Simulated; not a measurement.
# Al4Au4, BLYP: a self-consistent calculation at fixed positions

Program: an electronic-structure code (development build), plane waves with its own PAW datasets. The cell is strained, with displaced atoms. It was generated, and needn't be a real material.

## Input

Lengths are in Å, energies in eV and positions fractional. Keys for the starting density, mixing and convergence are left out.

```yaml
crystal:
  lattice:
    - [6.389902, 0.090469, -0.030526]
    - [0.047054, 3.381773, 0.051577]
    - [-0.37607, 0.092968, 6.34178]
  atoms:
    - { symbol: Al, position: [0.328375, 0.264539, 0.928912] }
    - { symbol: Al, position: [0.647499, 0.801605, 0.076757] }
    - { symbol: Au, position: [0.449827, 0.310868, 0.294302] }
    - { symbol: Au, position: [0.545306, 0.805952, 0.704073] }
    - { symbol: Au, position: [0.021999, 0.258904, 0.216872] }
    - { symbol: Au, position: [0.980827, 0.808582, 0.817498] }
    - { symbol: Al, position: [0.812008, 0.275919, 0.555641] }
    - { symbol: Al, position: [0.171747, 0.794449, 0.427342] }
kpoints:
  mp_grid: { grid: [3, 5, 3], shift: [0.0, 0.5, 0.0] }
magnetization:
  spin_polarized: false
scf:
  occupations: { method: gaussian, width: 0.0167 }
  lower_state_search: "off"
hamiltonian:
  pseudopotentials: { kind: paw }
  xc: blyp
basis:
  ecutwfc: 420
```

## Result

- Free energy: -54868.2146 eV per cell, -6858.5268 eV per atom (its zero depends on the PAW datasets)
- Energy extrapolated to zero smearing: -54868.2141 eV per cell
- Valence electrons: 88
- k-points at the start of the run: 23
- Spin: not polarised

Electrons near each atom are the smooth valence density's integral over a sphere (radii in Å: Al 1.40, Au 1.40). The spheres may overlap, only waves up to 11 Å⁻¹ are summed, and the values aren't ionic charges.

| Atom | Electrons |
|---|---|
| Al 1 | 2.28 |
| Al 2 | 2.31 |
| Au 3 | 18.17 |
| Au 4 | 18.11 |
| Au 5 | 18.19 |
| Au 6 | 18.01 |
| Al 7 | 2.33 |
| Al 8 | 2.64 |

Long-wave Fourier components of the smooth valence density, as its integral over the cell times exp(-iG·r), in electrons:

| h k l | d, Å | Re | Im |
|---|---|---|---|
| 1 0 0 | 6.375 | 0.77 | -0.87 |
| 0 0 1 | 6.338 | 0.90 | -1.43 |
| 1 0 -1 | 4.647 | 27.3 | 1.23 |
| 1 0 1 | 4.356 | 2.59 | -0.88 |
| 0 1 0 | 3.380 | 3.88 | -0.76 |
| 2 0 0 | 3.187 | 42.9 | 0.00 |
| 0 0 2 | 3.169 | -38.6 | 4.16 |
| 1 1 0 | 3.024 | -5.49 | 2.09 |
| 0 1 1 | 3.021 | -40.1 | 14.4 |
| 1 -1 0 | 2.950 | 12.9 | 3.96 |
| 0 1 -1 | 2.945 | 42.6 | -10.3 |
| 2 0 -1 | 2.924 | -4.45 | 0.73 |
| 1 0 -2 | 2.914 | -2.58 | -3.47 |
| 2 0 1 | 2.776 | 7.64 | 0.06 |

This state isn't known to be the ground state.
